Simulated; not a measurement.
# Au4Cr4Na4, RPBE: a self-consistent calculation at fixed positions

Program: an electronic-structure code (development build), plane waves with its own PAW datasets. The cell is a known structure type with other elements put in, at an estimated volume. It was generated, and needn't be a real material.

## Input

Lengths are in Å, energies in eV and positions fractional. Keys for the starting density, mixing and convergence are left out.

```yaml
crystal:
  lattice:
    - [7.00544156, 0.0, 0.0]
    - [0.0, 7.57892064, 0.0]
    - [0.0, 0.0, 4.24487053]
  atoms:
    - { symbol: Au, position: [0.2067, 0.3697, 0.25] }
    - { symbol: Au, position: [0.7933, 0.6303, 0.75] }
    - { symbol: Au, position: [0.7067, 0.1303, 0.25] }
    - { symbol: Au, position: [0.2933, 0.8697, 0.75] }
    - { symbol: Cr, position: [0.342, 0.0597, 0.25] }
    - { symbol: Cr, position: [0.658, 0.9403, 0.75] }
    - { symbol: Cr, position: [0.842, 0.4403, 0.25] }
    - { symbol: Cr, position: [0.158, 0.5597, 0.75] }
    - { symbol: Na, position: [0.489, 0.664, 0.25] }
    - { symbol: Na, position: [0.511, 0.336, 0.75] }
    - { symbol: Na, position: [0.989, 0.836, 0.25] }
    - { symbol: Na, position: [0.011, 0.164, 0.75] }
kpoints:
  mp_grid: { grid: [3, 3, 4], shift: [0.0, 0.5, 0.5] }
magnetization:
  spin_polarized: false
scf:
  occupations: { method: fermi_dirac }
  lower_state_search: "off"
hamiltonian:
  pseudopotentials: { kind: paw }
  xc: rpbe
basis:
  ecutwfc: 420
```

## Result

- Free energy: -72131.4582 eV per cell, -6010.9549 eV per atom (its zero depends on the PAW datasets)
- Energy extrapolated to zero smearing: -72131.1048 eV per cell
- Valence electrons: 168
- k-points at the start of the run: 8
- Spin: not polarised

Electrons near each atom are the smooth valence density's integral over a sphere (radii in Å: Au 1.40, Cr 1.40, Na 1.40). The spheres may overlap, only waves up to 11 Å⁻¹ are summed, and the values aren't ionic charges.

| Atom | Electrons |
|---|---|
| Au 1 | 17.99 |
| Au 2 | 17.99 |
| Au 3 | 17.99 |
| Au 4 | 17.99 |
| Cr 5 | 13.21 |
| Cr 6 | 13.21 |
| Cr 7 | 13.21 |
| Cr 8 | 13.21 |
| Na 9 | 8.44 |
| Na 10 | 8.44 |
| Na 11 | 8.44 |
| Na 12 | 8.44 |

Long-wave Fourier components of the smooth valence density, as its integral over the cell times exp(-iG·r), in electrons:

| h k l | d, Å | Re | Im |
|---|---|---|---|
| 1 1 0 | 5.144 | -19.9 | 0.00 |
| 1 -1 0 | 5.144 | -19.9 | 0.00 |
| 0 2 0 | 3.789 | 13.7 | 0.00 |
| 0 1 1 | 3.704 | -30.6 | 0.00 |
| 0 1 -1 | 3.704 | 30.6 | 0.00 |
| 2 0 0 | 3.503 | -33.6 | 0.00 |
| 1 2 0 | 3.333 | 24.5 | 0.00 |
| 1 -2 0 | 3.333 | -24.5 | 0.00 |
| 1 1 1 | 3.274 | 3.39 | 0.00 |
| 1 1 -1 | 3.274 | -3.39 | 0.00 |
| 1 -1 1 | 3.274 | 3.39 | 0.00 |
| 1 -1 -1 | 3.274 | -3.39 | 0.00 |
| 2 1 0 | 3.180 | -8.73 | 0.00 |
| 2 -1 0 | 3.180 | 8.73 | 0.00 |

This state isn't known to be the ground state.
